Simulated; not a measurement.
# Sr4Cu6S4O4, PBE +U: a self-consistent calculation at fixed positions

Program: an electronic-structure code (development build), plane waves with its own PAW datasets. The cell matches entry 1521705 of the Crystallography Open Database, at 1.048 times its volume per atom.

## Input

Lengths are in Å, energies in eV and positions fractional. Keys for the starting density, mixing and convergence are left out.

```yaml
crystal:
  lattice:
    - [0.0, 0.0, 18.50962795]
    - [3.98285952, 0.0, 0.0]
    - [0.0, 3.98285952, 0.0]
  atoms:
    - { symbol: Sr, position: [0.0921, 0.5, 0.5] }
    - { symbol: Sr, position: [0.5921, 0.0, 0.0] }
    - { symbol: Sr, position: [0.4079, 0.0, 0.0] }
    - { symbol: Sr, position: [0.9079, 0.5, 0.5] }
    - { symbol: Cu, position: [0.0, 0.0, 0.0], spin: 1.0 }
    - { symbol: Cu, position: [0.5, 0.5, 0.5], spin: -1.0 }
    - { symbol: S, position: [0.171, 0.0, 0.0] }
    - { symbol: S, position: [0.671, 0.5, 0.5] }
    - { symbol: S, position: [0.329, 0.5, 0.5] }
    - { symbol: S, position: [0.829, 0.0, 0.0] }
    - { symbol: Cu, position: [0.25, 0.5, 0.0], spin: 1.0 }
    - { symbol: Cu, position: [0.75, 0.0, 0.5], spin: -1.0 }
    - { symbol: Cu, position: [0.25, 0.0, 0.5], spin: 1.0 }
    - { symbol: Cu, position: [0.75, 0.5, 0.0], spin: -1.0 }
    - { symbol: O, position: [0.0, 0.5, 0.0] }
    - { symbol: O, position: [0.5, 0.0, 0.5] }
    - { symbol: O, position: [0.0, 0.0, 0.5] }
    - { symbol: O, position: [0.5, 0.5, 0.0] }
kpoints:
  mp_grid: { grid: [1, 5, 5], shift: [0.0, 0.5, 0.5] }
magnetization:
  spin_polarized: true
scf:
  occupations: { method: gaussian, width: 0.0672 }
hamiltonian:
  pseudopotentials: { kind: paw }
  xc: pbe
  hubbard: { projectors: atomic, sites: [{ species: Cu, l: d, u_eff: 6.74 }] }
total_charge: -1
basis:
  ecutwfc: 420
```

## Result

- Free energy: -59805.9739 eV per cell, -3322.5541 eV per atom (its zero depends on the PAW datasets)
- Energy extrapolated to zero smearing: -59805.9710 eV per cell
- Valence electrons: 203
- k-points at the start of the run: 6
- Spin: collinear

Electrons near each atom are the smooth valence density's integral over a sphere (radii in Å: Sr 1.40, Cu 1.40, S 1.32, O 0.95). The spheres may overlap, only waves up to 11 Å⁻¹ are summed, and the values aren't ionic charges. The spin moments are the program's own, from other spheres that don't overlap.

| Atom | Electrons | Spin moment, μB |
|---|---|---|
| Sr 1 | 8.13 | 0.00 |
| Sr 2 | 8.13 | 0.00 |
| Sr 3 | 8.13 | 0.00 |
| Sr 4 | 8.13 | 0.00 |
| Cu 5 | 19.06 | 0.05 |
| Cu 6 | 19.06 | -0.05 |
| S 7 | 5.42 | 0.00 |
| S 8 | 5.42 | 0.00 |
| S 9 | 5.42 | 0.00 |
| S 10 | 5.42 | 0.00 |
| Cu 11 | 18.52 | 0.00 |
| Cu 12 | 18.52 | 0.00 |
| Cu 13 | 18.52 | 0.00 |
| Cu 14 | 18.52 | 0.00 |
| O 15 | 5.67 | 0.03 |
| O 16 | 5.67 | -0.03 |
| O 17 | 5.67 | 0.03 |
| O 18 | 5.67 | -0.03 |

Long-wave Fourier components of the smooth valence density, as its integral over the cell times exp(-iG·r), in electrons:

| h k l | d, Å | Re | Im |
|---|---|---|---|
| 2 0 0 | 9.255 | -10.8 | 0.00 |
| 4 0 0 | 4.627 | 97.4 | 0.00 |
| 1 0 1 | 3.894 | 19.1 | 0.00 |
| 1 0 -1 | 3.894 | 19.1 | 0.00 |
| 1 1 0 | 3.894 | 19.1 | 0.00 |
| 1 -1 0 | 3.894 | 19.1 | 0.00 |
| 3 0 1 | 3.346 | 21.4 | 0.00 |
| 3 0 -1 | 3.346 | 21.4 | 0.00 |
| 3 1 0 | 3.346 | 21.4 | 0.00 |
| 3 -1 0 | 3.346 | 21.4 | 0.00 |
| 6 0 0 | 3.085 | -18.4 | 0.00 |
| 0 1 1 | 2.816 | -19.2 | 0.00 |
| 0 1 -1 | 2.816 | -19.2 | 0.00 |
| 5 0 1 | 2.712 | 48.8 | 0.00 |

This state isn't known to be the ground state.
